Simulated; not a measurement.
# Cu4CdHo, r2SCAN: a self-consistent calculation at fixed positions

Program: an electronic-structure code (development build), plane waves with its own PAW datasets. The cell is strained, with displaced atoms. It was generated, and needn't be a real material.

## Input

Lengths are in Å, energies in eV and positions fractional. Keys for the starting density, mixing and convergence are left out.

```yaml
crystal:
  lattice:
    - [-0.079854, 3.512748, 3.517534]
    - [3.507187, -0.09489, 3.53257]
    - [3.47112, 3.491717, -0.058823]
  atoms:
    - { symbol: Cu, position: [0.350393, 0.28198, 0.477934] }
    - { symbol: Cu, position: [0.921157, 0.361336, 0.319116] }
    - { symbol: Cu, position: [0.369806, 0.38096, 0.876545] }
    - { symbol: Cu, position: [0.476915, 0.771783, 0.359722] }
    - { symbol: Cd, position: [0.027089, 0.025099, 0.957725] }
    - { symbol: Ho, position: [0.794604, 0.637072, 0.701909] }
kpoints:
  mp_grid: { grid: [4, 4, 5], shift: [0.0, 0.0, 0.5] }
magnetization:
  spin_polarized: true
scf:
  occupations: { method: fermi_dirac }
hamiltonian:
  pseudopotentials: { kind: paw }
  xc: r2scan
basis:
  ecutwfc: 500
```

## Result

- Free energy: -46123.4576 eV per cell, -7687.2429 eV per atom (its zero depends on the PAW datasets)
- Energy extrapolated to zero smearing: -46123.4102 eV per cell
- Valence electrons: 117
- k-points at the start of the run: 42
- Spin: collinear
- Total spin moment of the cell: about 4.0 μB

Electrons near each atom are the smooth valence density's integral over a sphere (radii in Å: Cu 1.40, Cd 1.40, Ho 1.40). The spheres may overlap, only waves up to 11 Å⁻¹ are summed, and the values aren't ionic charges. The spin moments are the program's own, from other spheres that don't overlap.

| Atom | Electrons | Spin moment, μB |
|---|---|---|
| Cu 1 | 19.05 | 0.00 |
| Cu 2 | 19.02 | 0.00 |
| Cu 3 | 18.92 | 0.00 |
| Cu 4 | 18.89 | 0.00 |
| Cd 5 | 19.08 | 0.00 |
| Ho 6 | 19.20 | 3.92 |

Long-wave Fourier components of the smooth valence density, as its integral over the cell times exp(-iG·r), in electrons:

| h k l | d, Å | Re | Im |
|---|---|---|---|
| 0 1 0 | 4.148 | -18.4 | -13.8 |
| 1 0 0 | 4.125 | -2.42 | -6.98 |
| 0 0 1 | 4.092 | -11.2 | 1.28 |
| 1 1 1 | 4.003 | 1.92 | 8.44 |
| 1 1 0 | 3.554 | -13.0 | -14.8 |
| 1 0 1 | 3.548 | 16.8 | -2.98 |
| 0 1 1 | 3.527 | 11.1 | -8.38 |
| 1 -1 0 | 2.544 | 27.7 | 3.17 |
| 0 1 -1 | 2.538 | 14.2 | 2.24 |
| 1 0 -1 | 2.520 | 15.5 | -3.35 |
| 1 2 1 | 2.487 | 18.9 | -6.06 |
| 2 1 1 | 2.485 | 20.3 | -5.55 |
| 1 1 2 | 2.461 | 17.3 | 28.2 |
| 1 -1 1 | 2.168 | 32.4 | 26.4 |

This state isn't known to be the ground state. An open f shell has many self-consistent states, and a run often ends in a higher one.
